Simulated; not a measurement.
# PdCrS2, LDA +U: a self-consistent calculation at fixed positions

Program: an electronic-structure code (development build), plane waves with its own PAW datasets. The cell is a known structure type with other elements put in, then strained and with its atoms displaced. It was generated, and needn't be a real material.

## Input

Lengths are in Å, energies in eV and positions fractional. Keys for the starting density, mixing and convergence are left out.

```yaml
crystal:
  lattice:
    - [1.653744, 2.870816, -0.001698]
    - [-1.649276, 2.868236, -0.007017]
    - [-1.639838, 0.944878, 6.826819]
  atoms:
    - { symbol: Pd, position: [0.838851, 0.343967, 0.518668], spin: 0.89, spin_axis: [-0.23147, 0.13338, 0.96365] }
    - { symbol: Cr, position: [0.358847, 0.38021, 0.977777], spin: 0.89, spin_axis: [-0.23147, 0.13338, 0.96365] }
    - { symbol: S, position: [0.000269, 0.101587, 0.841384], spin: 0.89, spin_axis: [-0.23147, 0.13338, 0.96365] }
    - { symbol: S, position: [0.771209, 0.424792, 0.209725], spin: 0.89, spin_axis: [-0.23147, 0.13338, 0.96365] }
kpoints:
  mp_grid: { grid: [6, 6, 3], shift: [0.0, 0.5, 0.5] }
magnetization:
  noncollinear: true
  spin_orbit: false
scf:
  occupations: { method: fermi_dirac }
hamiltonian:
  pseudopotentials: { kind: paw }
  xc: lda
  hubbard:
    projectors: all-electron-ortho-atomic
    sites: [{ species: Cr, l: d, u_eff: 1.33 }]
basis:
  ecutwfc: 420
```

## Result

- Free energy: -11906.1327 eV per cell, -2976.5332 eV per atom (its zero depends on the PAW datasets)
- Valence electrons: 44
- Spin: spinor wavefunctions
- Total spin moment of the cell: about (-0.5, 0.3, 2.0) μB

Electrons near each atom are the smooth valence density's integral over a sphere (radii in Å: Pd 1.40, Cr 1.40, S 1.32). The spheres may overlap, only waves up to 11 Å⁻¹ are summed, and the values aren't ionic charges. The spin moments are the program's own, under a smooth weight round each atom that overlaps its neighbours', so an atom can show some of a neighbour's spin and they needn't add up to the total.

| Atom | Electrons | Spin moment (x, y, z), μB |
|---|---|---|
| Pd 1 | 17.44 | 0.03, -0.02, -0.14 |
| Cr 2 | 14.28 | -0.48, 0.28, 2.02 |
| S 3 | 6.03 | -0.04, 0.02, 0.15 |
| S 4 | 5.56 | 0.01, -0.01, -0.04 |

Eigenvalues of the Hubbard occupation matrices (spin and orbital together):

- Cr 2 3d: 0.18 0.20 0.24 0.36 0.39 0.55 0.56 0.85 0.89 0.91

Long-wave Fourier components of the smooth valence density, as its integral over the cell times exp(-iG·r), in electrons:

| h k l | d, Å | Re | Im |
|---|---|---|---|
| 0 0 1 | 6.831 | 0.36 | 3.02 |
| 0 0 2 | 3.415 | 18.1 | 1.19 |
| 1 1 0 | 2.843 | 6.66 | -4.68 |
| 1 0 0 | 2.838 | 2.83 | 4.66 |
| 0 1 1 | 2.832 | 2.14 | 3.96 |
| 1 1 1 | 2.761 | -4.78 | 18.5 |
| 0 1 0 | 2.759 | -12.7 | -17.3 |
| 1 0 -1 | 2.758 | -11.9 | -16.8 |
| 1 1 -1 | 2.507 | -2.74 | 15.0 |
| 1 0 1 | 2.502 | -7.64 | -13.0 |
| 0 1 2 | 2.493 | -10.0 | -10.5 |
| 0 1 -1 | 2.351 | -1.99 | 0.72 |
| 1 1 2 | 2.347 | -1.67 | 0.71 |
| 1 0 -2 | 2.347 | -4.97 | 1.69 |

This state isn't known to be the ground state.
